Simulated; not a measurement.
# Na2Sm2S4, PBE: a self-consistent calculation at fixed positions

Program: an electronic-structure code (development build), plane waves with its own PAW datasets. The cell is a known structure type with other elements put in, at an estimated volume. It was generated, and needn't be a real material.

## Input

Lengths are in Å, energies in eV and positions fractional. Keys for the starting density, mixing and convergence are left out.

```yaml
crystal:
  lattice:
    - [0.0, 6.92261416, 0.0]
    - [-3.99677642, 4.61507312, 6.59789768]
    - [0.0, 4.61507312, 6.59789768]
  atoms:
    - { symbol: Na, position: [0.0, 0.0, 0.0] }
    - { symbol: Na, position: [0.5, 0.5, 0.5] }
    - { symbol: Sm, position: [0.0, 0.0, 0.5] }
    - { symbol: Sm, position: [0.5, 0.5, 0.0] }
    - { symbol: S, position: [0.01336, 0.5, 0.22996] }
    - { symbol: S, position: [0.51336, 0.0, 0.72996] }
    - { symbol: S, position: [0.48664, 0.0, 0.27004] }
    - { symbol: S, position: [0.98664, 0.5, 0.77004] }
kpoints:
  mp_grid: { grid: [3, 5, 5], shift: [0.0, 0.0, 0.0] }
magnetization:
  spin_polarized: true
scf:
  occupations: { method: fermi_dirac }
hamiltonian:
  pseudopotentials: { kind: paw }
  xc: pbe
basis:
  ecutwfc: 420
```

## Result

- Free energy: -23083.4573 eV per cell, -2885.4322 eV per atom (its zero depends on the PAW datasets)
- Energy extrapolated to zero smearing: -23083.2546 eV per cell
- Valence electrons: 74
- k-points at the start of the run: 24
- Spin: collinear
- Total spin moment of the cell: about 10.0 μB

Electrons near each atom are the smooth valence density's integral over a sphere (radii in Å: Na 1.40, Sm 1.40, S 1.32). The spheres may overlap, only waves up to 11 Å⁻¹ are summed, and the values aren't ionic charges. The spin moments are the program's own, from other spheres that don't overlap.

| Atom | Electrons | Spin moment, μB |
|---|---|---|
| Na 1 | 8.26 | -0.01 |
| Na 2 | 8.26 | -0.01 |
| Sm 3 | 13.74 | 5.20 |
| Sm 4 | 13.74 | 5.20 |
| S 5 | 5.39 | -0.14 |
| S 6 | 5.39 | -0.14 |
| S 7 | 5.39 | -0.14 |
| S 8 | 5.39 | -0.14 |

Long-wave Fourier components of the smooth valence density, as its integral over the cell times exp(-iG·r), in electrons:

| h k l | d, Å | Re | Im |
|---|---|---|---|
| 0 1 1 | 6.598 | -13.5 | 0.00 |
| 1 0 1 | 3.410 | -4.83 | 0.00 |
| 1 2 1 | 3.410 | -4.83 | 0.00 |
| 2 1 1 | 3.410 | -4.83 | 0.00 |
| 0 2 2 | 3.299 | 20.7 | 0.00 |
| 1 1 0 | 3.267 | 20.2 | 0.00 |
| 1 -1 0 | 3.267 | 20.2 | 0.00 |
| 2 2 2 | 3.267 | 20.2 | 0.00 |
| 1 1 2 | 2.836 | 39.0 | 0.00 |
| 1 3 2 | 2.836 | 39.0 | 0.00 |
| 2 0 0 | 2.836 | 39.0 | 0.00 |
| 1 0 -1 | 2.606 | -0.70 | 0.00 |
| 1 -2 -1 | 2.606 | -0.70 | 0.00 |
| 2 3 3 | 2.606 | -0.69 | 0.00 |

A later search on this cell and these settings reached a state 1.2 meV per atom lower, so the state above isn't the ground state. An open f shell has many self-consistent states, and a run often ends in a higher one.
